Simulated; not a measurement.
# NaCl2In, PBEsol: a self-consistent calculation at fixed positions

Program: an electronic-structure code (development build), plane waves with its own PAW datasets. The cell is a known structure type with other elements put in, then strained and with its atoms displaced. It was generated, and needn't be a real material.

## Input

Lengths are in Å, energies in eV and positions fractional. Keys for the starting density, mixing and convergence are left out.

```yaml
crystal:
  lattice:
    - [4.136115, -0.005795, -0.096051]
    - [-2.073076, 3.545388, 0.041637]
    - [-2.238117, 1.170795, 7.0432]
  atoms:
    - { symbol: Na, position: [0.49673, 0.462962, 0.506755] }
    - { symbol: Cl, position: [0.181916, 0.74084, 0.762352] }
    - { symbol: Cl, position: [0.666829, 0.197701, 0.211958] }
    - { symbol: In, position: [0.098535, 0.038843, 0.96316] }
kpoints:
  mp_grid: { grid: [5, 5, 3], shift: [0.0, 0.0, 0.5] }
magnetization:
  spin_polarized: false
scf:
  occupations: { method: fermi_dirac }
  lower_state_search: "off"
hamiltonian:
  pseudopotentials: { kind: paw }
  xc: pbesol
basis:
  ecutwfc: 420
```

## Result

- Free energy: -9126.2930 eV per cell, -2281.5732 eV per atom (its zero depends on the PAW datasets)
- Energy extrapolated to zero smearing: -9126.2926 eV per cell
- Valence electrons: 36
- k-points at the start of the run: 38
- Spin: not polarised

Electrons near each atom are the smooth valence density's integral over a sphere (radii in Å: Na 1.40, Cl 1.28, In 1.40). The spheres may overlap, only waves up to 11 Å⁻¹ are summed, and the values aren't ionic charges.

| Atom | Electrons |
|---|---|
| Na 1 | 8.16 |
| Cl 2 | 6.29 |
| Cl 3 | 6.24 |
| In 4 | 11.59 |

Long-wave Fourier components of the smooth valence density, as its integral over the cell times exp(-iG·r), in electrons:

| h k l | d, Å | Re | Im |
|---|---|---|---|
| 0 0 1 | 6.992 | 4.97 | 3.11 |
| 1 -1 -1 | 3.546 | -1.86 | -4.03 |
| 0 0 2 | 3.496 | 6.57 | 1.90 |
| 0 1 0 | 3.495 | 2.66 | -3.43 |
| 1 0 0 | 3.490 | -0.35 | -5.10 |
| 1 0 -1 | 3.420 | 4.97 | -8.97 |
| 0 1 1 | 3.352 | 7.60 | -0.88 |
| 1 -1 0 | 3.344 | 6.77 | -6.65 |
| 1 -1 -2 | 3.009 | 18.2 | -5.62 |
| 0 1 -1 | 2.941 | 19.8 | -0.86 |
| 1 0 1 | 2.891 | 18.9 | 0.69 |
| 1 0 -2 | 2.776 | -4.55 | -7.37 |
| 0 1 2 | 2.701 | -2.00 | -0.32 |
| 1 -1 1 | 2.670 | 0.27 | 0.57 |

This state isn't known to be the ground state.
